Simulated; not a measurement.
# Hf2Zn4, r2SCAN: a self-consistent calculation at fixed positions

Program: an electronic-structure code (development build), plane waves with its own PAW datasets. The cell matches entry 7221109 of the Crystallography Open Database, at 0.993 times its volume per atom.

## Input

Lengths are in Å, energies in eV and positions fractional. Keys for the starting density, mixing and convergence are left out.

```yaml
crystal:
  lattice:
    - [0.0, 3.651409, 3.651409]
    - [3.651409, 0.0, 3.651409]
    - [3.651409, 3.651409, 0.0]
  atoms:
    - { symbol: Hf, position: [0.0, 0.0, 0.0] }
    - { symbol: Hf, position: [0.25, 0.25, 0.25] }
    - { symbol: Zn, position: [0.625, 0.625, 0.625] }
    - { symbol: Zn, position: [0.125, 0.625, 0.625] }
    - { symbol: Zn, position: [0.625, 0.625, 0.125] }
    - { symbol: Zn, position: [0.625, 0.125, 0.625] }
kpoints:
  mp_grid: { grid: [4, 4, 4], shift: [0.0, 0.0, 0.0] }
magnetization:
  spin_polarized: false
scf:
  occupations: { method: methfessel_paxton, width: 0.0109 }
  lower_state_search: "off"
hamiltonian:
  pseudopotentials: { kind: paw }
  xc: r2scan
basis:
  ecutwfc: 500
```

## Result

- Free energy: -44770.2657 eV per cell, -7461.7110 eV per atom (its zero depends on the PAW datasets)
- Energy extrapolated to zero smearing: -44770.2657 eV per cell
- Valence electrons: 100
- k-points at the start of the run: 8
- Spin: not polarised

Electrons near each atom are the smooth valence density's integral over a sphere (radii in Å: Hf 1.40, Zn 1.40). The spheres may overlap, only waves up to 11 Å⁻¹ are summed, and the values aren't ionic charges.

| Atom | Electrons |
|---|---|
| Hf 1 | 23.90 |
| Hf 2 | 23.90 |
| Zn 3 | 11.60 |
| Zn 4 | 11.60 |
| Zn 5 | 11.60 |
| Zn 6 | 11.60 |

Long-wave Fourier components of the smooth valence density, as its integral over the cell times exp(-iG·r), in electrons:

| h k l | d, Å | Re | Im |
|---|---|---|---|
| 0 0 1 | 4.216 | 6.82 | -6.82 |
| 0 1 0 | 4.216 | 6.82 | -6.82 |
| 1 0 0 | 4.216 | 6.82 | -6.82 |
| 1 1 1 | 4.216 | 6.82 | 6.82 |
| 0 1 -1 | 2.582 | 30.9 | 0.00 |
| 1 0 -1 | 2.582 | 30.9 | 0.00 |
| 1 1 2 | 2.582 | 30.9 | 0.00 |
| 1 -1 0 | 2.582 | 30.9 | 0.00 |
| 1 2 1 | 2.582 | 30.9 | 0.00 |
| 2 1 1 | 2.582 | 30.9 | 0.00 |
| 0 1 2 | 2.202 | 23.2 | 23.2 |
| 0 2 1 | 2.202 | 23.2 | 23.2 |
| 1 0 2 | 2.202 | 23.2 | 23.2 |
| 1 1 -1 | 2.202 | 23.2 | -23.2 |

This state isn't known to be the ground state.
